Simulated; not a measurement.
# Pb3Sr, PBE: a self-consistent calculation at fixed positions

Program: an electronic-structure code (development build), plane waves with its own PAW datasets. The cell matches entry 1523141 of the Crystallography Open Database, at 1.027 times its volume per atom.

## Input

Lengths are in Å, energies in eV and positions fractional. Keys for the starting density, mixing and convergence are left out.

```yaml
crystal:
  lattice:
    - [4.999511, 0.0, 0.0]
    - [0.0, 4.999511, 0.0]
    - [0.0, 0.0, 5.07014]
  atoms:
    - { symbol: Pb, position: [0.5, 0.5, 0.0] }
    - { symbol: Pb, position: [0.0, 0.5, 0.5] }
    - { symbol: Pb, position: [0.5, 0.0, 0.5] }
    - { symbol: Sr, position: [0.0, 0.0, 0.0] }
kpoints:
  mp_grid: { grid: [4, 4, 4], shift: [0.5, 0.5, 0.5] }
magnetization:
  spin_polarized: false
scf:
  occupations: { method: fermi_dirac }
  lower_state_search: "off"
hamiltonian:
  pseudopotentials: { kind: paw }
  xc: pbe
basis:
  ecutwfc: 420
```

## Result

- Free energy: -39264.9807 eV per cell, -9816.2452 eV per atom (its zero depends on the PAW datasets)
- Energy extrapolated to zero smearing: -39264.9476 eV per cell
- Valence electrons: 52
- k-points at the start of the run: 6
- Spin: not polarised

Electrons near each atom are the smooth valence density's integral over a sphere (radii in Å: Pb 1.40, Sr 1.40). The spheres may overlap, only waves up to 11 Å⁻¹ are summed, and the values aren't ionic charges.

| Atom | Electrons |
|---|---|
| Pb 1 | 12.00 |
| Pb 2 | 12.00 |
| Pb 3 | 12.00 |
| Sr 4 | 8.05 |

Long-wave Fourier components of the smooth valence density, as its integral over the cell times exp(-iG·r), in electrons:

| h k l | d, Å | Re | Im |
|---|---|---|---|
| 0 0 1 | 5.070 | -3.74 | 0.00 |
| 0 1 0 | 5.000 | -3.73 | 0.00 |
| 1 0 0 | 5.000 | -3.73 | 0.00 |
| 0 1 1 | 3.560 | -3.30 | 0.00 |
| 0 1 -1 | 3.560 | -3.30 | 0.00 |
| 1 0 1 | 3.560 | -3.30 | 0.00 |
| 1 0 -1 | 3.560 | -3.30 | 0.00 |
| 1 1 0 | 3.535 | -3.28 | 0.00 |
| 1 -1 0 | 3.535 | -3.28 | 0.00 |
| 1 1 1 | 2.900 | 25.9 | 0.00 |
| 1 1 -1 | 2.900 | 25.9 | 0.00 |
| 1 -1 1 | 2.900 | 25.9 | 0.00 |
| 1 -1 -1 | 2.900 | 25.9 | 0.00 |
| 0 0 2 | 2.535 | 22.0 | 0.00 |

This state isn't known to be the ground state.
